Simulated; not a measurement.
# Ga4Nb6, PBE: a self-consistent calculation at fixed positions

Program: an electronic-structure code (development build), plane waves with its own PAW datasets. The cell is a known structure type with other elements put in, at an estimated volume. It was generated, and needn't be a real material.

## Input

Lengths are in Å, energies in eV and positions fractional. Keys for the starting density, mixing and convergence are left out.

```yaml
crystal:
  lattice:
    - [2.852291, 4.940302, 0.0]
    - [-2.852291, 4.940302, 0.0]
    - [0.0, -3.293531, 5.135043]
  atoms:
    - { symbol: Ga, position: [0.35596, 0.35596, 0.06788] }
    - { symbol: Ga, position: [0.14404, 0.14404, 0.43212] }
    - { symbol: Ga, position: [0.64404, 0.64404, 0.93212] }
    - { symbol: Ga, position: [0.85596, 0.85596, 0.56788] }
    - { symbol: Nb, position: [0.5526, 0.9474, 0.75] }
    - { symbol: Nb, position: [0.25, 0.5526, 0.75] }
    - { symbol: Nb, position: [0.9474, 0.25, 0.75] }
    - { symbol: Nb, position: [0.4474, 0.0526, 0.25] }
    - { symbol: Nb, position: [0.75, 0.4474, 0.25] }
    - { symbol: Nb, position: [0.0526, 0.75, 0.25] }
kpoints:
  mp_grid: { grid: [4, 4, 4], shift: [0.0, 0.0, 0.0] }
magnetization:
  spin_polarized: false
scf:
  occupations: { method: tetrahedron }
  lower_state_search: "off"
hamiltonian:
  pseudopotentials: { kind: paw }
  xc: pbe
basis:
  ecutwfc: 420
```

## Result

- Free energy: -42428.1667 eV per cell, -4242.8167 eV per atom (its zero depends on the PAW datasets)
- Valence electrons: 130
- k-points at the start of the run: 13
- Spin: not polarised

Electrons near each atom are the smooth valence density's integral over a sphere (radii in Å: Ga 1.40, Nb 1.40). The spheres may overlap, only waves up to 11 Å⁻¹ are summed, and the values aren't ionic charges.

| Atom | Electrons |
|---|---|
| Ga 1 | 13.95 |
| Ga 2 | 13.95 |
| Ga 3 | 13.95 |
| Ga 4 | 13.95 |
| Nb 5 | 11.98 |
| Nb 6 | 11.98 |
| Nb 7 | 11.98 |
| Nb 8 | 11.98 |
| Nb 9 | 11.98 |
| Nb 10 | 11.98 |

Long-wave Fourier components of the smooth valence density, as its integral over the cell times exp(-iG·r), in electrons:

| h k l | d, Å | Re | Im |
|---|---|---|---|
| 0 1 -1 | 4.159 | -16.5 | 0.00 |
| 1 1 0 | 4.159 | -16.5 | 0.00 |
| 1 0 -1 | 4.159 | -16.5 | 0.00 |
| 0 1 1 | 3.037 | -27.8 | 0.00 |
| 1 0 1 | 3.037 | -27.8 | 0.00 |
| 1 1 -2 | 3.037 | -27.8 | 0.00 |
| 1 2 -1 | 2.852 | 17.0 | 0.00 |
| 1 -1 0 | 2.852 | 17.0 | 0.00 |
| 2 1 -1 | 2.852 | 17.0 | 0.00 |
| 0 0 2 | 2.567 | -11.9 | 0.00 |
| 1 2 0 | 2.494 | -26.9 | 0.00 |
| 1 2 -2 | 2.494 | 26.9 | 0.00 |
| 1 -1 1 | 2.494 | -26.9 | 0.00 |
| 1 -1 -1 | 2.494 | 26.9 | 0.00 |

This state isn't known to be the ground state.
